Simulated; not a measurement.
# PBO4, a composed functional: a self-consistent calculation at fixed positions

Program: an electronic-structure code (development build), plane waves with its own PAW datasets. The cell is strained, with displaced atoms. It was generated, and needn't be a real material.

## Input

Lengths are in Å, energies in eV and positions fractional. Keys for the starting density, mixing and convergence are left out.

```yaml
crystal:
  lattice:
    - [0.009629, 4.393866, -0.000714]
    - [4.369466, 0.009629, -0.0194]
    - [2.204416, 2.202294, -3.330485]
  atoms:
    - { symbol: P, position: [0.99047, 0.990754, 0.999419] }
    - { symbol: B, position: [0.742954, 0.255825, 0.48673] }
    - { symbol: O, position: [0.399202, 0.259633, 0.750249] }
    - { symbol: O, position: [0.725852, 0.13135, 0.265971] }
    - { symbol: O, position: [0.866899, 0.990854, 0.74937] }
    - { symbol: O, position: [0.000938, 0.6105, 0.261994] }
kpoints:
  mp_grid: { grid: [5, 5, 5], shift: [0.0, 0.0, 0.5] }
magnetization:
  spin_polarized: false
scf:
  occupations: { method: fermi_dirac }
  lower_state_search: "off"
hamiltonian:
  pseudopotentials: { kind: paw }
  xc: { exchange: rpw86, correlation: pbe }
basis:
  ecutwfc: 420
```

## Result

- Free energy: -3223.1240 eV per cell, -537.1873 eV per atom (its zero depends on the PAW datasets)
- Energy extrapolated to zero smearing: -3223.1240 eV per cell
- Valence electrons: 32
- k-points at the start of the run: 63
- Spin: not polarised

Electrons near each atom are the smooth valence density's integral over a sphere (radii in Å: P 1.39, B 1.15, O 0.95). The spheres may overlap, only waves up to 11 Å⁻¹ are summed, and the values aren't ionic charges.

| Atom | Electrons |
|---|---|
| P 1 | 9.37 |
| B 2 | 5.39 |
| O 3 | 6.00 |
| O 4 | 6.04 |
| O 5 | 6.06 |
| O 6 | 6.08 |

Long-wave Fourier components of the smooth valence density, as its integral over the cell times exp(-iG·r), in electrons:

| h k l | d, Å | Re | Im |
|---|---|---|---|
| 0 1 1 | 3.665 | 6.16 | 6.80 |
| 1 0 1 | 3.665 | 6.08 | -6.68 |
| 1 0 0 | 3.664 | 5.54 | 7.18 |
| 0 1 0 | 3.635 | 6.21 | -6.43 |
| 0 0 1 | 3.320 | -0.29 | -0.05 |
| 1 1 1 | 3.105 | -0.53 | 0.56 |
| 1 -1 0 | 3.091 | -0.71 | -0.78 |
| 1 1 2 | 2.275 | 0.59 | -10.7 |
| 1 -1 -1 | 2.269 | 1.86 | -10.7 |
| 1 1 0 | 2.260 | 1.09 | 11.1 |
| 1 -1 1 | 2.256 | 1.70 | 10.6 |
| 2 0 1 | 2.197 | -6.52 | 0.84 |
| 0 2 1 | 2.185 | -6.44 | 0.37 |
| 0 1 2 | 1.982 | -2.05 | 2.83 |

This state isn't known to be the ground state.
